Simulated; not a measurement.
# Ag2Cd4Ga2S8, a composed functional: a self-consistent calculation at fixed positions

Program: an electronic-structure code (development build), plane waves with its own PAW datasets. The cell is strained, with displaced atoms. It was generated, and needn't be a real material.

## Input

Lengths are in Å, energies in eV and positions fractional. Keys for the starting density, mixing and convergence are left out.

```yaml
crystal:
  lattice:
    - [8.106633, 0.005687, 0.002612]
    - [0.004849, 6.91537, -0.00105]
    - [0.002119, -0.000999, 6.575294]
  atoms:
    - { symbol: Ag, position: [0.988641, 0.352145, 0.508028] }
    - { symbol: Ag, position: [0.505994, 0.643982, 0.013178] }
    - { symbol: Cd, position: [0.264228, 0.826325, 0.524203] }
    - { symbol: Cd, position: [0.244397, 0.17668, 0.017034] }
    - { symbol: Cd, position: [0.756438, 0.814013, 0.500421] }
    - { symbol: Cd, position: [0.774282, 0.182492, 0.020949] }
    - { symbol: Ga, position: [0.516128, 0.31547, 0.509164] }
    - { symbol: Ga, position: [0.995295, 0.687126, 0.014308] }
    - { symbol: S, position: [0.258586, 0.197099, 0.40747] }
    - { symbol: S, position: [0.237521, 0.820163, 0.895288] }
    - { symbol: S, position: [0.728861, 0.178358, 0.397854] }
    - { symbol: S, position: [0.763383, 0.826041, 0.888903] }
    - { symbol: S, position: [0.988375, 0.657696, 0.360288] }
    - { symbol: S, position: [0.48182, 0.331688, 0.864757] }
    - { symbol: S, position: [0.513753, 0.64175, 0.408662] }
    - { symbol: S, position: [0.003365, 0.333098, 0.903915] }
kpoints:
  mp_grid: { grid: [3, 3, 3], shift: [0.0, 0.5, 0.5] }
magnetization:
  spin_polarized: false
scf:
  occupations: { method: fermi_dirac }
  lower_state_search: "off"
hamiltonian:
  pseudopotentials: { kind: paw }
  xc: { exchange: r2scan, correlation: pbesol }
basis:
  ecutwfc: 500
```

## Result

- Free energy: -63203.1734 eV per cell, -3950.1983 eV per atom (its zero depends on the PAW datasets)
- Energy extrapolated to zero smearing: -63203.1734 eV per cell
- Valence electrons: 192
- k-points at the start of the run: 14
- Spin: not polarised

Electrons near each atom are the smooth valence density's integral over a sphere (radii in Å: Ag 1.40, Cd 1.40, Ga 1.40, S 1.32). The spheres may overlap, only waves up to 11 Å⁻¹ are summed, and the values aren't ionic charges.

| Atom | Electrons |
|---|---|
| Ag 1 | 18.16 |
| Ag 2 | 18.10 |
| Cd 3 | 18.66 |
| Cd 4 | 18.84 |
| Cd 5 | 18.86 |
| Cd 6 | 18.81 |
| Ga 7 | 12.33 |
| Ga 8 | 12.11 |
| S 9 | 5.40 |
| S 10 | 5.44 |
| S 11 | 5.58 |
| S 12 | 5.43 |
| S 13 | 5.56 |
| S 14 | 5.49 |
| S 15 | 5.49 |
| S 16 | 5.56 |

Long-wave Fourier components of the smooth valence density, as the integral over the cell of the density times exp(-iG·r), in electrons:

| h k l | d, Å | Re | Im |
|---|---|---|---|
| 1 0 0 | 8.107 | 2.47 | 3.43 |
| 0 1 0 | 6.915 | -2.05 | -1.14 |
| 0 0 1 | 6.575 | -0.46 | -1.84 |
| 1 1 0 | 5.265 | 1.03 | -10.5 |
| 1 -1 0 | 5.258 | 2.43 | 4.49 |
| 1 0 1 | 5.108 | 0.35 | -3.68 |
| 1 0 -1 | 5.105 | -7.37 | -1.76 |
| 0 1 -1 | 4.766 | 3.41 | -13.9 |
| 0 1 1 | 4.764 | -1.70 | -12.0 |
| 1 1 1 | 4.110 | 11.0 | 1.27 |
| 1 1 -1 | 4.109 | 9.01 | -2.68 |
| 1 -1 1 | 4.108 | 13.4 | 1.58 |
| 1 -1 -1 | 4.105 | 11.7 | 4.66 |
| 2 0 0 | 4.053 | -11.7 | 7.30 |

This state isn't known to be the ground state.
